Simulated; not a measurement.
# Ni2O4Na2, PBE with spin-orbit coupling: a self-consistent calculation at fixed positions

Program: an electronic-structure code (development build), plane waves with its own PAW datasets. The cell is a known structure type with other elements put in, at an estimated volume. It was generated, and needn't be a real material.

## Input

Lengths are in Å, energies in eV and positions fractional. Keys for the starting density, mixing and convergence are left out.

```yaml
crystal:
  lattice:
    - [2.863386, 0.0, 0.0]
    - [-1.431693, 2.47977, 0.0]
    - [0.0, 0.0, 11.285908]
  atoms:
    - { symbol: Ni, position: [0.6667, 0.3333, 0.25], spin: 2, spin_axis: [0.0, 0.0, 1.0] }
    - { symbol: Ni, position: [0.3334, 0.6667, 0.75], spin: -2, spin_axis: [0.0, 0.0, 1.0] }
    - { symbol: O, position: [0.3333, 0.6667, 0.1418] }
    - { symbol: O, position: [0.6666, 0.3333, 0.6418] }
    - { symbol: O, position: [0.3333, 0.6667, 0.3582] }
    - { symbol: O, position: [0.6667, 0.3334, 0.8582] }
    - { symbol: Na, position: [0.0, 0.0, 0.0] }
    - { symbol: Na, position: [0.0, 0.0, 0.5] }
kpoints:
  mp_grid: { grid: [7, 7, 2], shift: [0.0, 0.0, 0.5] }
magnetization:
  noncollinear: true
  spin_orbit: true
scf:
  occupations: { method: fermi_dirac }
hamiltonian:
  pseudopotentials: { kind: paw_fr }
  xc: pbe
basis:
  ecutwfc: 420
```

## Result

- Free energy: -16919.3910 eV per cell, -2114.9239 eV per atom (its zero depends on the PAW datasets)
- Energy extrapolated to zero smearing: -16919.3207 eV per cell
- Valence electrons: 78
- k-points at the start of the run: 98
- Spin: spinor wavefunctions
- Total spin moment of the cell: about (0.0, 0.0, 0.0) μB

Electrons near each atom are the smooth valence density's integral over a sphere (radii in Å: Ni 1.38, O 0.95, Na 1.40). The spheres may overlap, only waves up to 11 Å⁻¹ are summed, and the values aren't ionic charges. The spin moments are the program's own, under a smooth weight round each atom that overlaps its neighbours', so an atom can show some of a neighbour's spin and they needn't add up to the total.

| Atom | Electrons | Spin moment (x, y, z), μB |
|---|---|---|
| Ni 1 | 17.76 | 0.00, 0.00, 1.81 |
| Ni 2 | 17.76 | 0.00, 0.01, -1.81 |
| O 3 | 5.61 | 0.00, 0.00, 0.65 |
| O 4 | 5.61 | 0.00, 0.00, -0.65 |
| O 5 | 5.61 | 0.00, 0.00, 0.65 |
| O 6 | 5.61 | 0.00, 0.00, -0.65 |
| Na 7 | 8.63 | 0.00, 0.00, 0.00 |
| Na 8 | 8.63 | 0.00, 0.00, 0.00 |

Long-wave Fourier components of the smooth valence density, as its integral over the cell times exp(-iG·r), in electrons:

| h k l | d, Å | Re | Im |
|---|---|---|---|
| 0 0 2 | 5.643 | -21.2 | 0.00 |
| 0 0 4 | 2.821 | 23.3 | 0.00 |
| 0 1 0 | 2.480 | -7.58 | 0.00 |
| 1 0 0 | 2.480 | -7.59 | 0.00 |
| 1 -1 0 | 2.480 | -7.59 | 0.00 |
| 0 1 1 | 2.422 | -10.6 | 0.00 |
| 0 1 -1 | 2.422 | 10.6 | 0.00 |
| 1 0 1 | 2.422 | 10.6 | -0.01 |
| 1 0 -1 | 2.422 | -10.6 | 0.01 |
| 1 -1 1 | 2.422 | -10.6 | 0.01 |
| 1 -1 -1 | 2.422 | 10.6 | -0.01 |
| 0 1 2 | 2.270 | 24.5 | 0.00 |
| 0 1 -2 | 2.270 | 24.5 | 0.00 |
| 1 0 2 | 2.270 | 24.5 | 0.00 |

This state isn't known to be the ground state.
